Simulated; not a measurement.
# Rh2MnSnH, PBE +U: a self-consistent calculation at fixed positions

Program: an electronic-structure code (development build), plane waves with its own PAW datasets. The cell is a crystal's, with a point defect. It was generated, and needn't be a real material.

## Input

Lengths are in Å, energies in eV and positions fractional. Keys for the starting density, mixing and convergence are left out.

```yaml
crystal:
  lattice:
    - [-0.027205, 3.28945, 3.289814]
    - [3.272549, -0.024688, 3.287297]
    - [3.260848, 3.275232, -0.012987]
  atoms:
    - { symbol: Rh, position: [0.212579, 0.272728, 0.234946], spin: 1.0 }
    - { symbol: Rh, position: [0.721966, 0.757433, 0.725642], spin: 1.0 }
    - { symbol: Mn, position: [0.016494, 0.985203, 0.011881], spin: 4.5 }
    - { symbol: Sn, position: [0.487396, 0.508177, 0.512277], spin: 0.0 }
    - { symbol: H, position: [0.377894, 0.119466, 0.934128], spin: 0.0 }
kpoints:
  mp_grid: { grid: [5, 5, 5], shift: [0.0, 0.0, 0.0] }
magnetization:
  spin_polarized: true
scf:
  occupations: { method: tetrahedron }
hamiltonian:
  pseudopotentials: { kind: paw }
  xc: pbe
  hubbard:
    projectors: all-electron-ortho-atomic
    sites: [{ species: Mn, l: d, u_eff: 5.22 }]
basis:
  ecutwfc: 420
```

## Result

- Free energy: -22743.5084 eV per cell, -4548.7017 eV per atom (its zero depends on the PAW datasets)
- Valence electrons: 64
- k-points at the start of the run: 63
- Spin: collinear
- Total spin moment of the cell: about 4.8 μB

Electrons near each atom are the smooth valence density's integral over a sphere (radii in Å: Rh 1.40, Mn 1.40, Sn 1.40, H 0.66). The spheres may overlap, only waves up to 11 Å⁻¹ are summed, and the values aren't ionic charges. The spin moments are the program's own, from other spheres that don't overlap.

| Atom | Electrons | Spin moment, μB |
|---|---|---|
| Rh 1 | 16.42 | 0.07 |
| Rh 2 | 16.26 | 0.10 |
| Mn 3 | 14.05 | 3.76 |
| Sn 4 | 12.35 | 0.00 |
| H 5 | 0.81 | -0.01 |

Eigenvalues of the Hubbard occupation matrices (spin up; spin down):

- Mn 3 3d: 0.99 0.99 0.99 0.99 0.99; 0.03 0.04 0.08 0.08 0.09

Long-wave Fourier components of the smooth valence density, as its integral over the cell times exp(-iG·r), in electrons:

| h k l | d, Å | Re | Im |
|---|---|---|---|
| 1 0 0 | 3.816 | 2.09 | -2.33 |
| 0 1 0 | 3.812 | 1.21 | 1.21 |
| 0 0 1 | 3.794 | 1.88 | 0.06 |
| 1 1 1 | 3.774 | 2.41 | -0.55 |
| 1 1 0 | 3.295 | -4.03 | -2.47 |
| 1 0 1 | 3.295 | -2.67 | -10.1 |
| 0 1 1 | 3.280 | -2.88 | -1.87 |
| 1 -1 0 | 2.338 | 30.5 | 3.49 |
| 0 1 -1 | 2.333 | 31.2 | -2.49 |
| 1 0 -1 | 2.330 | 30.8 | 1.85 |
| 2 1 1 | 2.326 | 29.8 | 6.08 |
| 1 2 1 | 2.319 | 30.5 | 1.91 |
| 1 1 2 | 2.311 | 29.5 | 3.24 |
| 1 -1 1 | 1.993 | 2.76 | -2.42 |

This state isn't known to be the ground state.
